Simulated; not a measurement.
# Pt4Ho2, a composed functional: a self-consistent calculation at fixed positions

Program: an electronic-structure code (development build), plane waves with its own PAW datasets. The cell is strained, with displaced atoms. It was generated, and needn't be a real material.

## Input

Lengths are in Å, energies in eV and positions fractional. Keys for the starting density, mixing and convergence are left out.

```yaml
crystal:
  lattice:
    - [-0.034602, 3.841833, 3.692156]
    - [3.761864, -0.036628, 3.694181]
    - [3.728863, 3.810858, -0.003627]
  atoms:
    - { symbol: Pt, position: [0.635437, 0.62614, 0.618047] }
    - { symbol: Pt, position: [0.112589, 0.629346, 0.621139] }
    - { symbol: Pt, position: [0.617954, 0.641932, 0.12325] }
    - { symbol: Pt, position: [0.622362, 0.119036, 0.634982] }
    - { symbol: Ho, position: [0.006957, 0.004186, 0.991475] }
    - { symbol: Ho, position: [0.254274, 0.247834, 0.239725] }
kpoints:
  mp_grid: { grid: [4, 4, 4], shift: [0.5, 0.0, 0.5] }
magnetization:
  spin_polarized: false
scf:
  occupations: { method: fermi_dirac, width: 0.0712 }
  lower_state_search: "off"
hamiltonian:
  pseudopotentials: { kind: paw }
  xc: { exchange: slater, correlation: lyp }
basis:
  ecutwfc: 420
```

## Result

- Free energy: -70585.5240 eV per cell, -11764.2540 eV per atom (its zero depends on the PAW datasets)
- Energy extrapolated to zero smearing: -70585.0711 eV per cell
- Valence electrons: 114
- k-points at the start of the run: 32
- Spin: not polarised

Electrons near each atom are the smooth valence density's integral over a sphere (radii in Å: Pt 1.40, Ho 1.40). The spheres may overlap, only waves up to 11 Å⁻¹ are summed, and the values aren't ionic charges.

| Atom | Electrons |
|---|---|
| Pt 1 | 17.23 |
| Pt 2 | 17.21 |
| Pt 3 | 17.22 |
| Pt 4 | 17.21 |
| Ho 5 | 19.05 |
| Ho 6 | 19.05 |

Long-wave Fourier components of the smooth valence density, as its integral over the cell times exp(-iG·r), in electrons:

| h k l | d, Å | Re | Im |
|---|---|---|---|
| 0 1 0 | 4.375 | -1.16 | 4.48 |
| 1 0 0 | 4.372 | -2.85 | 3.29 |
| 0 0 1 | 4.326 | -2.04 | 4.12 |
| 1 1 1 | 4.320 | -3.56 | -3.86 |
| 1 0 1 | 3.844 | -2.94 | -0.51 |
| 0 1 1 | 3.762 | 2.05 | -0.85 |
| 1 1 0 | 3.695 | -3.10 | -0.85 |
| 1 -1 0 | 2.713 | 25.0 | -0.66 |
| 0 1 -1 | 2.666 | 24.8 | -2.44 |
| 1 1 2 | 2.665 | 24.6 | 2.41 |
| 2 1 1 | 2.662 | 24.8 | -0.99 |
| 1 0 -1 | 2.637 | 24.3 | -3.43 |
| 1 2 1 | 2.636 | 24.3 | -0.69 |
| 1 -1 1 | 2.317 | 23.7 | -20.6 |

This state isn't known to be the ground state.
